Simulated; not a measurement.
# H3ZrS2, revPBE: a self-consistent calculation at fixed positions

Program: an electronic-structure code (development build), plane waves with its own PAW datasets. The cell is a crystal's, with a point defect. It was generated, and needn't be a real material.

## Input

Lengths are in Å, energies in eV and positions fractional. Keys for the starting density, mixing and convergence are left out.

```yaml
crystal:
  lattice:
    - [-2.930285, -0.006259, 2.987112]
    - [2.849227, 0.040707, 2.906054]
    - [0.046966, 6.136992, 0.034448]
  atoms:
    - { symbol: H, position: [0.013421, 0.498722, 0.26984] }
    - { symbol: H, position: [0.484046, 0.996013, 0.742741] }
    - { symbol: H, position: [0.98606, 0.485175, 0.734374] }
    - { symbol: Zr, position: [0.461837, 0.99291, 0.244876] }
    - { symbol: S, position: [0.969141, 0.024032, 0.978009] }
    - { symbol: S, position: [0.490058, 0.514295, 0.510543] }
kpoints:
  mp_grid: { grid: [4, 5, 3], shift: [0.5, 0.0, 0.5] }
magnetization:
  spin_polarized: false
scf:
  occupations: { method: fermi_dirac }
  lower_state_search: "off"
hamiltonian:
  pseudopotentials: { kind: paw }
  xc: revpbe
basis:
  ecutwfc: 420
```

## Result

- Free energy: -6042.3280 eV per cell, -1007.0547 eV per atom (its zero depends on the PAW datasets)
- Energy extrapolated to zero smearing: -6042.2667 eV per cell
- Valence electrons: 27
- k-points at the start of the run: 30
- Spin: not polarised

Electrons near each atom are the smooth valence density's integral over a sphere (radii in Å: H 0.66, Zr 1.40, S 1.32). The spheres may overlap, only waves up to 11 Å⁻¹ are summed, and the values aren't ionic charges.

| Atom | Electrons |
|---|---|
| H 1 | 0.50 |
| H 2 | 0.47 |
| H 3 | 0.44 |
| Zr 4 | 9.79 |
| S 5 | 5.13 |
| S 6 | 5.17 |

Long-wave Fourier components of the smooth valence density, as its integral over the cell times exp(-iG·r), in electrons:

| h k l | d, Å | Re | Im |
|---|---|---|---|
| 0 0 1 | 6.136 | 0.05 | -7.71 |
| 1 0 0 | 4.184 | -6.82 | -1.43 |
| 0 1 0 | 4.069 | 6.83 | 0.08 |
| 1 0 -1 | 3.462 | 7.84 | -5.24 |
| 1 0 1 | 3.451 | 4.35 | 6.75 |
| 0 1 1 | 3.422 | 7.06 | -6.44 |
| 0 1 -1 | 3.361 | 6.14 | 4.82 |
| 0 0 2 | 3.068 | -2.65 | -0.02 |
| 1 1 0 | 2.946 | -2.39 | -1.70 |
| 1 -1 0 | 2.889 | -2.72 | 0.11 |
| 1 1 1 | 2.668 | -1.25 | 4.86 |
| 1 1 -1 | 2.643 | 1.16 | -4.56 |
| 1 -1 -1 | 2.630 | 0.83 | -4.46 |
| 1 -1 1 | 2.598 | -1.06 | 4.92 |

This state isn't known to be the ground state.
